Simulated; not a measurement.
# Bi2K2F12, r2SCAN: a self-consistent calculation at fixed positions

Program: an electronic-structure code (development build), plane waves with its own PAW datasets. The cell is strained, with displaced atoms. It was generated, and needn't be a real material.

## Input

Lengths are in Å, energies in eV and positions fractional. Keys for the starting density, mixing and convergence are left out.

```yaml
crystal:
  lattice:
    - [5.25955, 0.094422, -0.004732]
    - [0.094422, 5.368591, 0.017906]
    - [-0.009079, 0.034359, 10.25375]
  atoms:
    - { symbol: Bi, position: [0.018085, 0.008295, 0.263505] }
    - { symbol: Bi, position: [0.989541, 0.970871, 0.756434] }
    - { symbol: K, position: [0.504752, 0.568395, 0.984968] }
    - { symbol: K, position: [0.472896, 0.503944, 0.491152] }
    - { symbol: F, position: [0.248579, 0.686566, 0.248355] }
    - { symbol: F, position: [0.731062, 0.719112, 0.763547] }
    - { symbol: F, position: [0.743344, 0.317891, 0.257532] }
    - { symbol: F, position: [0.319582, 0.269599, 0.736868] }
    - { symbol: F, position: [0.320679, 0.154346, 0.083285] }
    - { symbol: F, position: [0.123034, 0.703513, 0.91031] }
    - { symbol: F, position: [0.755879, 0.847779, 0.098116] }
    - { symbol: F, position: [0.863067, 0.266101, 0.911823] }
    - { symbol: F, position: [0.727347, 0.120368, 0.607791] }
    - { symbol: F, position: [0.900031, 0.729342, 0.362762] }
    - { symbol: F, position: [0.265642, 0.88808, 0.602447] }
    - { symbol: F, position: [0.094595, 0.307099, 0.377819] }
kpoints:
  mp_grid: { grid: [4, 4, 2], shift: [0.5, 0.0, 0.0] }
magnetization:
  spin_polarized: false
scf:
  occupations: { method: fermi_dirac, width: 0.0254 }
  lower_state_search: "off"
hamiltonian:
  pseudopotentials: { kind: paw }
  xc: r2scan
basis:
  ecutwfc: 500
```

## Result

- Free energy: -37620.1138 eV per cell, -2351.2571 eV per atom (its zero depends on the PAW datasets)
- Energy extrapolated to zero smearing: -37620.1131 eV per cell
- Valence electrons: 132
- k-points at the start of the run: 16
- Spin: not polarised

Electrons near each atom are the smooth valence density's integral over a sphere (radii in Å: Bi 1.40, K 1.40, F 0.96). The spheres may overlap, only waves up to 11 Å⁻¹ are summed, and the values aren't ionic charges.

| Atom | Electrons |
|---|---|
| Bi 1 | 12.76 |
| Bi 2 | 12.57 |
| K 3 | 7.92 |
| K 4 | 7.81 |
| F 5 | 6.66 |
| F 6 | 6.72 |
| F 7 | 6.63 |
| F 8 | 6.56 |
| F 9 | 6.54 |
| F 10 | 6.63 |
| F 11 | 6.60 |
| F 12 | 6.57 |
| F 13 | 6.63 |
| F 14 | 6.74 |
| F 15 | 6.64 |
| F 16 | 6.69 |

Long-wave Fourier components of the smooth valence density, as its integral over the cell times exp(-iG·r), in electrons:

| h k l | d, Å | Re | Im |
|---|---|---|---|
| 0 0 1 | 10.254 | 2.27 | -1.40 |
| 0 1 0 | 5.366 | 13.2 | 4.31 |
| 1 0 0 | 5.257 | 20.2 | 0.18 |
| 0 0 2 | 5.127 | -20.5 | 5.44 |
| 0 1 1 | 4.768 | -2.29 | 9.55 |
| 0 1 -1 | 4.741 | 0.00 | -1.64 |
| 1 0 -1 | 4.682 | 0.46 | 9.10 |
| 1 0 1 | 4.674 | -2.72 | -3.15 |
| 1 1 0 | 3.824 | 24.1 | 5.02 |
| 0 1 2 | 3.719 | -20.5 | -20.3 |
| 0 1 -2 | 3.694 | -16.5 | 19.1 |
| 1 -1 0 | 3.690 | 23.5 | -2.12 |
| 1 0 -2 | 3.674 | -23.0 | -23.8 |
| 1 0 2 | 3.667 | -26.5 | 19.0 |

This state isn't known to be the ground state.
